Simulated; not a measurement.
# Cs2O2, r2SCAN with spin-orbit coupling: a self-consistent calculation at fixed positions

Program: an electronic-structure code (development build), plane waves with its own PAW datasets. The cell is a known structure type with other elements put in, at an estimated volume. It was generated, and needn't be a real material.

## Input

Lengths are in Å, energies in eV and positions fractional. Keys for the starting density, mixing and convergence are left out.

```yaml
crystal:
  lattice:
    - [9.917064, 0.0, 0.0]
    - [0.0, 6.742897, 0.0]
    - [0.0, 0.0, 5.750749]
  atoms:
    - { symbol: Cs, position: [0.0, 0.5, 0.683] }
    - { symbol: Cs, position: [0.5, 0.0, 0.317] }
    - { symbol: O, position: [0.0, 0.0, 0.068] }
    - { symbol: O, position: [0.5, 0.5, 0.932] }
kpoints:
  mp_grid: { grid: [2, 3, 3], shift: [0.0, 0.5, 0.0] }
magnetization:
  noncollinear: true
  spin_orbit: true
scf:
  occupations: { method: fermi_dirac, width: 0.0139 }
hamiltonian:
  pseudopotentials: { kind: paw_fr }
  xc: r2scan
basis:
  ecutwfc: 500
```

## Result

- Free energy: -12475.4968 eV per cell, -3118.8742 eV per atom (its zero depends on the PAW datasets)
- Energy extrapolated to zero smearing: -12475.4722 eV per cell
- Valence electrons: 30
- k-points at the start of the run: 8
- Spin: spinor wavefunctions, with every site's spin moment under 0.01 μB

Electrons near each atom are the smooth valence density's integral over a sphere (radii in Å: Cs 1.40, O 0.95). The spheres may overlap, only waves up to 11 Å⁻¹ are summed, and the values aren't ionic charges.

| Atom | Electrons |
|---|---|
| Cs 1 | 6.66 |
| Cs 2 | 6.66 |
| O 3 | 5.28 |
| O 4 | 5.28 |

Long-wave Fourier components of the smooth valence density, as the integral over the cell of the density times exp(-iG·r), in electrons:

| h k l | d, Å | Re | Im |
|---|---|---|---|
| 0 0 1 | 5.751 | 5.82 | 0.00 |
| 1 1 0 | 5.576 | -0.35 | 0.00 |
| 1 -1 0 | 5.576 | -0.35 | 0.00 |
| 1 0 1 | 4.975 | 0.00 | 5.62 |
| 1 0 -1 | 4.975 | 0.00 | -5.62 |
| 2 0 0 | 4.958 | 22.9 | 0.00 |
| 0 1 1 | 4.375 | 0.00 | -13.9 |
| 0 1 -1 | 4.375 | 0.00 | 13.9 |
| 1 1 1 | 4.003 | 13.5 | 0.00 |
| 1 1 -1 | 4.003 | 13.5 | 0.00 |
| 1 -1 1 | 4.003 | 13.5 | 0.00 |
| 1 -1 -1 | 4.003 | 13.5 | 0.00 |
| 2 0 1 | 3.755 | 5.69 | 0.00 |
| 2 0 -1 | 3.755 | 5.69 | 0.00 |

A later search on this cell and these settings reached a state 531 meV per atom lower, so the state above isn't the ground state.
